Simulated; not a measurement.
# Bi4MnS7, PBE: a self-consistent calculation at fixed positions

Program: an electronic-structure code (development build), plane waves with its own PAW datasets. The cell is a slab in vacuum. It was generated, and needn't be a real material.

## Input

Lengths are in Å, energies in eV and positions fractional. Keys for the starting density, mixing and convergence are left out.

```yaml
crystal:
  lattice:
    - [4.023083, 0.0, 0.0]
    - [2.01901, 6.442093, 0.0]
    - [0.0, 0.0, 27.7873106]
  atoms:
    - { symbol: Bi, position: [0.853831, 0.326149, 0.36167723] }
    - { symbol: Bi, position: [0.15797, 0.763813, 0.30589502] }
    - { symbol: Bi, position: [0.57759, 0.870014, 0.47714871] }
    - { symbol: Bi, position: [0.19558, 0.747298, 0.61041047] }
    - { symbol: Mn, position: [0.914427, 0.30418, 0.53609481] }
    - { symbol: S, position: [0.940835, 0.154319, 0.45528749] }
    - { symbol: S, position: [0.785796, 0.489464, 0.62260391] }
    - { symbol: S, position: [0.54546, 0.026462, 0.69410498] }
    - { symbol: S, position: [0.228715, 0.585777, 0.38755837] }
    - { symbol: S, position: [0.542305, 0.025846, 0.56100134] }
    - { symbol: S, position: [0.224681, 0.603904, 0.52008773] }
    - { symbol: S, position: [0.4929, 0.055556, 0.33480853] }
kpoints:
  mp_grid: { grid: [5, 3, 1], shift: [0.0, 0.0, 0.0] }
magnetization:
  spin_polarized: false
scf:
  occupations: { method: fermi_dirac }
  lower_state_search: "off"
hamiltonian:
  pseudopotentials: { kind: paw }
  xc: pbe
efield:
  axis: 3
  dipole_correction: true
  amplitude: -0.233
basis:
  ecutwfc: 420
```

## Result

- Free energy: -59797.0254 eV per cell, -4983.0854 eV per atom (its zero depends on the PAW datasets)
- Energy extrapolated to zero smearing: -59796.7571 eV per cell
- Valence electrons: 117
- k-points at the start of the run: 8
- Spin: not polarised

Electrons near each atom are the smooth valence density's integral over a sphere (radii in Å: Bi 1.40, Mn 1.40, S 1.32). The spheres may overlap, only waves up to 11 Å⁻¹ are summed, and the values aren't ionic charges.

| Atom | Electrons |
|---|---|
| Bi 1 | 12.70 |
| Bi 2 | 12.69 |
| Bi 3 | 12.67 |
| Bi 4 | 12.66 |
| Mn 5 | 13.91 |
| S 6 | 5.26 |
| S 7 | 5.22 |
| S 8 | 4.80 |
| S 9 | 5.29 |
| S 10 | 5.22 |
| S 11 | 5.23 |
| S 12 | 5.25 |

Long-wave Fourier components of the smooth valence density, as its integral over the cell times exp(-iG·r), in electrons:

| h k l | d, Å | Re | Im |
|---|---|---|---|
| 0 0 1 | 27.787 | -86.3 | -12.4 |
| 0 0 2 | 13.894 | 24.7 | 5.97 |
| 0 0 3 | 9.262 | 12.8 | 14.3 |
| 0 0 4 | 6.947 | -7.75 | -26.5 |
| 0 1 0 | 6.442 | 3.34 | 8.02 |
| 0 1 1 | 6.276 | -1.76 | -0.66 |
| 0 1 -1 | 6.276 | -0.56 | -3.64 |
| 0 1 2 | 5.844 | 6.66 | -6.86 |
| 0 1 -2 | 5.844 | -7.72 | -7.69 |
| 0 0 5 | 5.558 | -12.7 | 18.4 |
| 0 1 3 | 5.289 | -16.1 | 3.11 |
| 0 1 -3 | 5.289 | 6.56 | 12.3 |
| 0 1 4 | 4.724 | 13.9 | 7.48 |
| 0 1 -4 | 4.724 | 12.9 | -7.95 |

This state isn't known to be the ground state.
